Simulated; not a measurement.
# Er4Si4Co2, PBE: a self-consistent calculation at fixed positions

Program: an electronic-structure code (development build), plane waves with its own PAW datasets. The cell is a crystal's, with a point defect. It was generated, and needn't be a real material.

## Input

Lengths are in Å, energies in eV and positions fractional. Keys for the starting density, mixing and convergence are left out.

```yaml
crystal:
  lattice:
    - [0.007571, 4.158289, -0.015987]
    - [5.199941, -2.069681, -0.010299]
    - [-0.373705, 2.112108, -8.791912]
  atoms:
    - { symbol: Er, position: [0.995362, 0.701547, 0.664572] }
    - { symbol: Er, position: [0.987518, 0.310032, 0.337531] }
    - { symbol: Si, position: [0.29639, 0.929493, 0.371111] }
    - { symbol: Co, position: [0.756842, 0.1289, 0.640366] }
    - { symbol: Si, position: [0.501065, 0.878193, 0.87253] }
    - { symbol: Co, position: [0.526467, 0.15879, 0.126114] }
    - { symbol: Si, position: [0.367321, 0.259857, 0.550643] }
    - { symbol: Si, position: [0.619129, 0.706479, 0.442254] }
    - { symbol: Er, position: [0.198751, 0.309957, 0.907064] }
    - { symbol: Er, position: [0.788618, 0.704035, 0.091763] }
kpoints:
  mp_grid: { grid: [5, 4, 2], shift: [0.5, 0.0, 0.0] }
magnetization:
  spin_polarized: false
scf:
  occupations: { method: fermi_dirac }
  lower_state_search: "off"
hamiltonian:
  pseudopotentials: { kind: paw }
  xc: pbe
basis:
  ecutwfc: 420
```

## Result

- Free energy: -61143.8456 eV per cell, -6114.3846 eV per atom (its zero depends on the PAW datasets)
- Energy extrapolated to zero smearing: -61142.7534 eV per cell
- Valence electrons: 138
- k-points at the start of the run: 22
- Spin: not polarised

Electrons near each atom are the smooth valence density's integral over a sphere (radii in Å: Er 1.40, Si 1.40, Co 1.39). The spheres may overlap, only waves up to 11 Å⁻¹ are summed, and the values aren't ionic charges.

| Atom | Electrons |
|---|---|
| Er 1 | 20.14 |
| Er 2 | 20.17 |
| Si 3 | 3.63 |
| Co 4 | 16.82 |
| Si 5 | 3.40 |
| Co 6 | 16.57 |
| Si 7 | 3.72 |
| Si 8 | 3.49 |
| Er 9 | 20.03 |
| Er 10 | 20.03 |

Long-wave Fourier components of the smooth valence density, as its integral over the cell times exp(-iG·r), in electrons:

| h k l | d, Å | Re | Im |
|---|---|---|---|
| 0 0 1 | 8.785 | 7.79 | 1.13 |
| 0 1 0 | 5.200 | -2.38 | -20.1 |
| 0 1 -1 | 4.554 | 6.00 | -3.10 |
| 0 1 1 | 4.399 | -13.7 | 1.37 |
| 0 0 2 | 4.393 | -2.07 | -24.1 |
| 1 -1 1 | 3.783 | 24.9 | -8.83 |
| 1 0 0 | 3.782 | 24.2 | 16.7 |
| 1 0 1 | 3.770 | -9.42 | 3.86 |
| 1 -1 0 | 3.749 | -3.57 | 0.67 |
| 0 1 -2 | 3.423 | -30.7 | 18.1 |
| 0 1 2 | 3.292 | 27.0 | -14.6 |
| 1 -1 2 | 3.253 | -24.1 | 12.1 |
| 1 0 -1 | 3.238 | -24.9 | -16.2 |
| 1 0 2 | 3.216 | 29.1 | 8.67 |

This state isn't known to be the ground state.
